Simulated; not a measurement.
# SiF4, r2SCAN: a self-consistent calculation at fixed positions

Program: an electronic-structure code (development build), plane waves with its own PAW datasets. The system is an isolated atom, molecule or cluster in a periodic box.

## Input

Lengths are in Å, energies in eV and positions fractional. Keys for the starting density, mixing and convergence are left out.

```yaml
crystal:
  lattice:
    - [13.217748, 0.0, 0.0]
    - [0.0, 13.217748, 0.0]
    - [0.0, 0.0, 13.217748]
  atoms:
    - { symbol: Si, position: [0.5, 0.5, 0.5] }
    - { symbol: F, position: [0.574725525, 0.574725525, 0.574725525] }
    - { symbol: F, position: [0.574725525, 0.425274475, 0.425274475] }
    - { symbol: F, position: [0.425274475, 0.574725525, 0.425274475] }
    - { symbol: F, position: [0.425274475, 0.425274475, 0.574725525] }
kpoints:
  mp_grid: { grid: [1, 1, 1], shift: [0.0, 0.0, 0.0] }
magnetization:
  spin_polarized: false
scf:
  occupations: { method: fermi_dirac }
  lower_state_search: "off"
hamiltonian:
  pseudopotentials: { kind: paw }
  xc: r2scan
basis:
  ecutwfc: 500
```

## Result

- Free energy: -3881.6567 eV per cell, -776.3313 eV per atom (its zero depends on the PAW datasets)
- Energy extrapolated to zero smearing: -3881.6567 eV per cell
- Valence electrons: 32
- k-points at the start of the run: 1
- Spin: not polarised

Electrons near each atom are the smooth valence density's integral over a sphere (radii in Å: Si 1.40, F 0.96). The spheres may overlap, only waves up to 11 Å⁻¹ are summed, and the values aren't ionic charges.

| Atom | Electrons |
|---|---|
| Si 1 | 5.60 |
| F 2 | 6.73 |
| F 3 | 6.73 |
| F 4 | 6.73 |
| F 5 | 6.73 |

Long-wave Fourier components of the smooth valence density, as its integral over the cell times exp(-iG·r), in electrons:

| h k l | d, Å | Re | Im |
|---|---|---|---|
| 0 0 1 | 13.218 | -28.3 | 0.00 |
| 0 1 0 | 13.218 | -28.3 | 0.00 |
| 1 0 0 | 13.218 | -28.3 | 0.00 |
| 0 1 1 | 9.346 | 25.0 | 0.00 |
| 0 1 -1 | 9.346 | 25.0 | 0.00 |
| 1 0 1 | 9.346 | 25.0 | 0.00 |
| 1 0 -1 | 9.346 | 25.0 | 0.00 |
| 1 1 0 | 9.346 | 25.0 | 0.00 |
| 1 -1 0 | 9.346 | 25.0 | 0.00 |
| 1 1 1 | 7.631 | -22.1 | -2.56 |
| 1 1 -1 | 7.631 | -22.1 | 2.56 |
| 1 -1 1 | 7.631 | -22.1 | 2.56 |
| 1 -1 -1 | 7.631 | -22.1 | -2.56 |
| 0 0 2 | 6.609 | 18.4 | 0.00 |

This state isn't known to be the ground state.
